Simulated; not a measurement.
# CsZn4As3, a composed functional: a self-consistent calculation at fixed positions

Program: an electronic-structure code (development build), plane waves with its own PAW datasets. The cell is a crystal's, with a point defect. It was generated, and needn't be a real material.

## Input

Lengths are in Å, energies in eV and positions fractional. Keys for the starting density, mixing and convergence are left out.

```yaml
crystal:
  lattice:
    - [4.118397, 0.001971, 0.026604]
    - [0.001971, 4.165745, -0.014907]
    - [0.066042, -0.037004, 10.340006]
  atoms:
    - { symbol: Cs, position: [0.018683, 0.999999, 0.497275] }
    - { symbol: Zn, position: [0.989567, 0.485284, 0.151116] }
    - { symbol: Zn, position: [0.510371, 0.010755, 0.152921] }
    - { symbol: Zn, position: [0.975489, 0.497446, 0.83762] }
    - { symbol: As, position: [0.515684, 0.005862, 0.835638] }
    - { symbol: Zn, position: [0.500874, 0.448183, 0.293253] }
    - { symbol: As, position: [0.514887, 0.474482, 0.698946] }
    - { symbol: As, position: [0.963791, 0.0027, 0.997713] }
kpoints:
  mp_grid: { grid: [5, 4, 2], shift: [0.5, 0.5, 0.0] }
magnetization:
  spin_polarized: false
scf:
  occupations: { method: gaussian, width: 0.0116 }
  lower_state_search: "off"
hamiltonian:
  pseudopotentials: { kind: paw }
  xc:
    exchange: { pbe: { weight: 1.0, kappa: 0.864, mu: 0.1047 } }
    correlation: lda
basis:
  ecutwfc: 420
```

## Result

- Free energy: -33318.4019 eV per cell, -4164.8002 eV per atom (its zero depends on the PAW datasets)
- Energy extrapolated to zero smearing: -33318.4019 eV per cell
- Valence electrons: 102
- k-points at the start of the run: 20
- Spin: not polarised

Electrons near each atom are the smooth valence density's integral over a sphere (radii in Å: Cs 1.40, Zn 1.40, As 1.40). The spheres may overlap, only waves up to 11 Å⁻¹ are summed, and the values aren't ionic charges.

| Atom | Electrons |
|---|---|
| Cs 1 | 6.73 |
| Zn 2 | 11.29 |
| Zn 3 | 11.34 |
| Zn 4 | 11.36 |
| As 5 | 14.16 |
| Zn 6 | 11.30 |
| As 7 | 14.22 |
| As 8 | 14.25 |

Long-wave Fourier components of the smooth valence density, as its integral over the cell times exp(-iG·r), in electrons:

| h k l | d, Å | Re | Im |
|---|---|---|---|
| 0 0 1 | 10.339 | 25.5 | 5.92 |
| 0 0 2 | 5.170 | -18.3 | -0.82 |
| 0 1 0 | 4.166 | -2.11 | -7.44 |
| 1 0 0 | 4.118 | -7.53 | 7.22 |
| 0 1 -1 | 3.873 | 16.0 | 0.41 |
| 0 1 1 | 3.854 | 12.1 | -0.34 |
| 1 0 1 | 3.843 | 9.92 | 1.30 |
| 1 0 -1 | 3.809 | 14.4 | 8.24 |
| 0 0 3 | 3.446 | -14.5 | -3.44 |
| 0 1 -2 | 3.255 | 28.8 | 0.40 |
| 1 0 2 | 3.241 | 30.4 | 0.24 |
| 0 1 2 | 3.232 | 27.8 | 8.17 |
| 1 0 -2 | 3.201 | 31.1 | -0.93 |
| 1 1 0 | 2.930 | -4.17 | 4.77 |

This state isn't known to be the ground state.
